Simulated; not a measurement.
# Mo6Os2, r2SCAN: a self-consistent calculation at fixed positions

Program: an electronic-structure code (development build), plane waves with its own PAW datasets. The cell matches entry 1538601 of the Crystallography Open Database, at 0.985 times its volume per atom.

## Input

Lengths are in Å, energies in eV and positions fractional. Keys for the starting density, mixing and convergence are left out.

```yaml
crystal:
  lattice:
    - [4.94312639, 0.0, 0.0]
    - [0.0, 4.94312639, 0.0]
    - [0.0, 0.0, 4.94312639]
  atoms:
    - { symbol: Mo, position: [0.25, 0.0, 0.5] }
    - { symbol: Mo, position: [0.5, 0.75, 0.0] }
    - { symbol: Mo, position: [0.75, 0.0, 0.5] }
    - { symbol: Mo, position: [0.5, 0.25, 0.0] }
    - { symbol: Mo, position: [0.0, 0.5, 0.75] }
    - { symbol: Mo, position: [0.0, 0.5, 0.25] }
    - { symbol: Os, position: [0.0, 0.0, 0.0] }
    - { symbol: Os, position: [0.5, 0.5, 0.5] }
kpoints:
  mp_grid: { grid: [4, 4, 4], shift: [0.5, 0.5, 0.5] }
magnetization:
  spin_polarized: false
scf:
  occupations: { method: fermi_dirac, width: 0.0807 }
  lower_state_search: "off"
hamiltonian:
  pseudopotentials: { kind: paw }
  xc: r2scan
basis:
  ecutwfc: 500
```

## Result

- Free energy: -52601.0913 eV per cell, -6575.1364 eV per atom (its zero depends on the PAW datasets)
- Energy extrapolated to zero smearing: -52601.0357 eV per cell
- Valence electrons: 116
- k-points at the start of the run: 4
- Spin: not polarised

Electrons near each atom are the smooth valence density's integral over a sphere (radii in Å: Mo 1.40, Os 1.40). The spheres may overlap, only waves up to 11 Å⁻¹ are summed, and the values aren't ionic charges.

| Atom | Electrons |
|---|---|
| Mo 1 | 12.97 |
| Mo 2 | 12.97 |
| Mo 3 | 12.97 |
| Mo 4 | 12.97 |
| Mo 5 | 12.97 |
| Mo 6 | 12.97 |
| Os 7 | 15.12 |
| Os 8 | 15.12 |

Long-wave Fourier components of the smooth valence density, as its integral over the cell times exp(-iG·r), in electrons:

| h k l | d, Å | Re | Im |
|---|---|---|---|
| 0 1 1 | 3.495 | 3.10 | 0.00 |
| 0 1 -1 | 3.495 | 3.10 | 0.00 |
| 1 0 1 | 3.495 | 3.10 | 0.00 |
| 1 0 -1 | 3.495 | 3.10 | 0.00 |
| 1 1 0 | 3.495 | 3.10 | 0.00 |
| 1 -1 0 | 3.495 | 3.10 | 0.00 |
| 0 0 2 | 2.472 | 26.7 | 0.00 |
| 0 2 0 | 2.472 | 26.7 | 0.00 |
| 2 0 0 | 2.472 | 26.7 | 0.00 |
| 0 1 2 | 2.211 | 20.5 | 0.00 |
| 0 1 -2 | 2.211 | 20.5 | 0.00 |
| 0 2 1 | 2.211 | -20.5 | 0.00 |
| 0 2 -1 | 2.211 | -20.5 | 0.00 |
| 1 0 2 | 2.211 | -20.5 | 0.00 |

This state isn't known to be the ground state.
